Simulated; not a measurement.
# Sc2Fe2O6, a composed functional +U: a self-consistent calculation at fixed positions

Program: an electronic-structure code (development build), plane waves with its own PAW datasets. The cell is strained, with displaced atoms. It was generated, and needn't be a real material.

## Input

Lengths are in Å, energies in eV and positions fractional. Keys for the starting density, mixing and convergence are left out.

```yaml
crystal:
  lattice:
    - [2.57168, 4.454382, -0.000245]
    - [-2.572199, 4.454682, -0.000477]
    - [0.00038, -2.970057, 4.598406]
  atoms:
    - { symbol: Sc, position: [0.219975, 0.206875, 0.646248] }
    - { symbol: Sc, position: [0.710927, 0.729388, 0.13891] }
    - { symbol: Fe, position: [0.003012, 0.999537, 0.993965] }
    - { symbol: Fe, position: [0.509785, 0.498778, 0.494389] }
    - { symbol: O, position: [0.115313, 0.41349, 0.323378] }
    - { symbol: O, position: [0.795831, 0.14358, 0.309084] }
    - { symbol: O, position: [0.409536, 0.785004, 0.322331] }
    - { symbol: O, position: [0.291457, 0.928302, 0.822842] }
    - { symbol: O, position: [0.906785, 0.618881, 0.805897] }
    - { symbol: O, position: [0.622902, 0.297994, 0.824617] }
kpoints:
  mp_grid: { grid: [4, 4, 4], shift: [0.0, 0.0, 0.0] }
magnetization:
  spin_polarized: false
scf:
  occupations: { method: fermi_dirac, width: 0.0518 }
  lower_state_search: "off"
hamiltonian:
  pseudopotentials: { kind: paw }
  xc: { exchange: r2scan, correlation: pbesol }
  hubbard:
    projectors: all-electron-ortho-atomic
    sites: [{ species: Fe, l: d, u_eff: 3.8 }]
basis:
  ecutwfc: 500
```

## Result

- Free energy: -16690.8583 eV per cell, -1669.0858 eV per atom (its zero depends on the PAW datasets)
- Energy extrapolated to zero smearing: -16690.8317 eV per cell
- Valence electrons: 90
- k-points at the start of the run: 36
- Spin: not polarised

Electrons near each atom are the smooth valence density's integral over a sphere (radii in Å: Sc 1.40, Fe 1.40, O 0.95). The spheres may overlap, only waves up to 11 Å⁻¹ are summed, and the values aren't ionic charges.

| Atom | Electrons |
|---|---|
| Sc 1 | 10.34 |
| Sc 2 | 9.98 |
| Fe 3 | 16.09 |
| Fe 4 | 16.20 |
| O 5 | 5.75 |
| O 6 | 5.79 |
| O 7 | 5.79 |
| O 8 | 5.83 |
| O 9 | 5.78 |
| O 10 | 5.77 |

Eigenvalues of the Hubbard occupation matrices (for one spin):

- Fe 3 3d: 0.23 0.23 0.69 0.98 0.99
- Fe 4 3d: 0.22 0.23 0.71 0.99 0.99

Long-wave Fourier components of the smooth valence density, as the integral over the cell of the density times exp(-iG·r), in electrons:

| h k l | d, Å | Re | Im |
|---|---|---|---|
| 0 0 1 | 4.598 | 0.25 | 0.32 |
| 1 1 -1 | 4.239 | -0.28 | 2.34 |
| 0 1 0 | 4.239 | 0.27 | -0.76 |
| 1 0 0 | 4.239 | -0.16 | 0.64 |
| 0 1 -1 | 3.743 | 14.8 | 7.05 |
| 1 0 -1 | 3.742 | 13.0 | 7.25 |
| 1 1 0 | 3.742 | 13.4 | -10.5 |
| 1 1 -2 | 2.727 | 24.5 | -11.4 |
| 1 0 1 | 2.727 | 25.6 | 8.96 |
| 0 1 1 | 2.727 | 26.9 | 9.56 |
| 1 2 -1 | 2.572 | 19.5 | -1.36 |
| 1 -1 0 | 2.572 | 19.6 | -1.36 |
| 2 1 -1 | 2.572 | 20.0 | -1.57 |
| 0 1 -2 | 2.346 | -0.60 | 1.57 |

A later search on this cell and these settings reached a state 1.1 meV per atom lower, so the state above isn't the ground state. Spin polarisation was switched off, and a magnetic state may lie much lower.
